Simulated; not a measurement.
# Cl8Tl2PdPb2, r2SCAN: a self-consistent calculation at fixed positions

Program: an electronic-structure code (development build), plane waves with its own PAW datasets. The cell is a known structure type with other elements put in, at an estimated volume. It was generated, and needn't be a real material.

## Input

Lengths are in Å, energies in eV and positions fractional. Keys for the starting density, mixing and convergence are left out.

```yaml
crystal:
  lattice:
    - [5.67508963, 3.36168332, 0.0]
    - [5.67508963, -3.36168332, 0.0]
    - [3.22416808, 0.0, -9.19648297]
  atoms:
    - { symbol: Cl, position: [0.9177, 0.9177, 0.695] }
    - { symbol: Cl, position: [0.0823, 0.0823, 0.305] }
    - { symbol: Tl, position: [0.3982, 0.3982, 0.8356] }
    - { symbol: Tl, position: [0.6018, 0.6018, 0.1644] }
    - { symbol: Pd, position: [0.0, 0.0, 0.0] }
    - { symbol: Cl, position: [0.3494, 0.3494, 0.494] }
    - { symbol: Cl, position: [0.6506, 0.6506, 0.506] }
    - { symbol: Pb, position: [0.134, 0.134, 0.5993] }
    - { symbol: Pb, position: [0.866, 0.866, 0.4007] }
    - { symbol: Cl, position: [0.8965, 0.3759, 0.8711] }
    - { symbol: Cl, position: [0.6241, 0.1035, 0.1289] }
    - { symbol: Cl, position: [0.1035, 0.6241, 0.1289] }
    - { symbol: Cl, position: [0.3759, 0.8965, 0.8711] }
kpoints:
  mp_grid: { grid: [3, 3, 2], shift: [0.0, 0.0, 0.5] }
magnetization:
  spin_polarized: false
scf:
  occupations: { method: fermi_dirac }
  lower_state_search: "off"
hamiltonian:
  pseudopotentials: { kind: paw }
  xc: r2scan
basis:
  ecutwfc: 500
```

## Result

- Free energy: -62423.1920 eV per cell, -4801.7840 eV per atom (its zero depends on the PAW datasets)
- Energy extrapolated to zero smearing: -62423.1867 eV per cell
- Valence electrons: 128
- k-points at the start of the run: 6
- Spin: not polarised

Electrons near each atom are the smooth valence density's integral over a sphere (radii in Å: Cl 1.28, Tl 1.40, Pd 1.40, Pb 1.40). The spheres may overlap, only waves up to 11 Å⁻¹ are summed, and the values aren't ionic charges.

| Atom | Electrons |
|---|---|
| Cl 1 | 6.34 |
| Cl 2 | 6.34 |
| Tl 3 | 11.11 |
| Tl 4 | 11.11 |
| Pd 5 | 17.46 |
| Cl 6 | 6.33 |
| Cl 7 | 6.33 |
| Pb 8 | 12.08 |
| Pb 9 | 12.08 |
| Cl 10 | 6.25 |
| Cl 11 | 6.25 |
| Cl 12 | 6.25 |
| Cl 13 | 6.25 |

Long-wave Fourier components of the smooth valence density, as its integral over the cell times exp(-iG·r), in electrons:

| h k l | d, Å | Re | Im |
|---|---|---|---|
| 0 0 1 | 9.197 | 9.00 | 0.00 |
| 0 1 0 | 5.694 | 18.1 | 0.00 |
| 1 0 0 | 5.694 | 18.1 | 0.00 |
| 1 1 1 | 5.484 | 23.3 | 0.00 |
| 1 1 0 | 5.356 | 17.9 | 0.00 |
| 0 1 1 | 5.274 | 14.3 | 0.00 |
| 1 0 1 | 5.274 | 14.3 | 0.00 |
| 0 0 2 | 4.598 | 13.4 | 0.00 |
| 1 0 -1 | 4.500 | -14.5 | 0.00 |
| 0 1 -1 | 4.500 | -14.5 | 0.00 |
| 1 1 2 | 4.253 | -5.29 | 0.00 |
| 1 1 -1 | 4.078 | 15.2 | 0.00 |
| 0 1 2 | 3.931 | 12.8 | 0.00 |
| 1 0 2 | 3.931 | 12.8 | 0.00 |

This state isn't known to be the ground state.
